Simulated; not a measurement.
# Tb2Cs2P6Zn2, a composed functional +U: a self-consistent calculation at fixed positions

Program: an electronic-structure code (development build), plane waves with its own PAW datasets. The cell is a known structure type with other elements put in, at an estimated volume. It was generated, and needn't be a real material.

## Input

Lengths are in Å, energies in eV and positions fractional. Keys for the starting density, mixing and convergence are left out.

```yaml
crystal:
  lattice:
    - [3.883659, 0.0, 0.0]
    - [1.941829, -7.439877, 0.0]
    - [0.0, 0.0, -10.253612]
  atoms:
    - { symbol: Tb, position: [0.0, 0.0, 0.0] }
    - { symbol: Tb, position: [0.0, 0.0, 0.5] }
    - { symbol: Cs, position: [0.74104, 0.51792, 0.75] }
    - { symbol: Cs, position: [0.25896, 0.48208, 0.25] }
    - { symbol: P, position: [0.38157, 0.23686, 0.94264] }
    - { symbol: P, position: [0.61843, 0.76314, 0.44264] }
    - { symbol: P, position: [0.61843, 0.76314, 0.05736] }
    - { symbol: P, position: [0.38157, 0.23686, 0.55736] }
    - { symbol: P, position: [0.05452, 0.89096, 0.75] }
    - { symbol: P, position: [0.94548, 0.10904, 0.25] }
    - { symbol: Zn, position: [0.45965, 0.0807, 0.75] }
    - { symbol: Zn, position: [0.54035, 0.9193, 0.25] }
kpoints:
  mp_grid: { grid: [5, 3, 2], shift: [0.5, 0.0, 0.0] }
magnetization:
  spin_polarized: false
scf:
  occupations: { method: fermi_dirac }
hamiltonian:
  pseudopotentials: { kind: paw }
  xc:
    exchange: { pbe: { weight: 1.0, kappa: 0.906, mu: 0.1128 } }
    correlation: pbe
  hubbard:
    projectors: all-electron-ortho-atomic
    sites: [{ species: Tb, l: f, u_eff: 4.99 }]
basis:
  ecutwfc: 420
```

## Result

- Free energy: -41697.0348 eV per cell, -3474.7529 eV per atom (its zero depends on the PAW datasets)
- Energy extrapolated to zero smearing: -41696.8932 eV per cell
- Valence electrons: 110
- k-points at the start of the run: 16 (the crystal's symmetry wasn't imposed)
- Spin: not polarised

Electrons near each atom are the smooth valence density's integral over a sphere (radii in Å: Tb 1.40, Cs 1.40, P 1.39, Zn 1.40). The spheres may overlap, only waves up to 11 Å⁻¹ are summed, and the values aren't ionic charges.

| Atom | Electrons |
|---|---|
| Tb 1 | 17.02 |
| Tb 2 | 17.02 |
| Cs 3 | 6.72 |
| Cs 4 | 6.72 |
| P 5 | 4.38 |
| P 6 | 4.38 |
| P 7 | 4.38 |
| P 8 | 4.38 |
| P 9 | 4.48 |
| P 10 | 4.48 |
| Zn 11 | 11.71 |
| Zn 12 | 11.71 |

Eigenvalues of the Hubbard occupation matrices (for one spin):

- Tb 1 4f: 0.03 0.03 0.07 0.99 0.99 1.00 1.00
- Tb 2 4f: 0.03 0.03 0.07 0.99 0.99 1.00 1.00

Long-wave Fourier components of the smooth valence density, as its integral over the cell times exp(-iG·r), in electrons:

| h k l | d, Å | Re | Im |
|---|---|---|---|
| 0 1 0 | 7.440 | 47.4 | 0.00 |
| 0 1 1 | 6.022 | 9.54 | 0.00 |
| 0 1 -1 | 6.022 | -9.54 | 0.00 |
| 0 0 2 | 5.127 | 2.03 | 0.00 |
| 0 1 2 | 4.222 | 17.4 | 0.00 |
| 0 1 -2 | 4.222 | 17.4 | 0.00 |
| 1 0 0 | 3.758 | 5.42 | 0.00 |
| 1 1 0 | 3.758 | 5.42 | 0.00 |
| 0 2 0 | 3.720 | 35.6 | 0.00 |
| 1 0 1 | 3.528 | 0.53 | 0.00 |
| 1 0 -1 | 3.528 | -0.52 | 0.00 |
| 1 1 1 | 3.528 | -0.52 | 0.00 |
| 1 1 -1 | 3.528 | 0.52 | 0.00 |
| 0 2 1 | 3.497 | 13.0 | 0.00 |

This state isn't known to be the ground state.
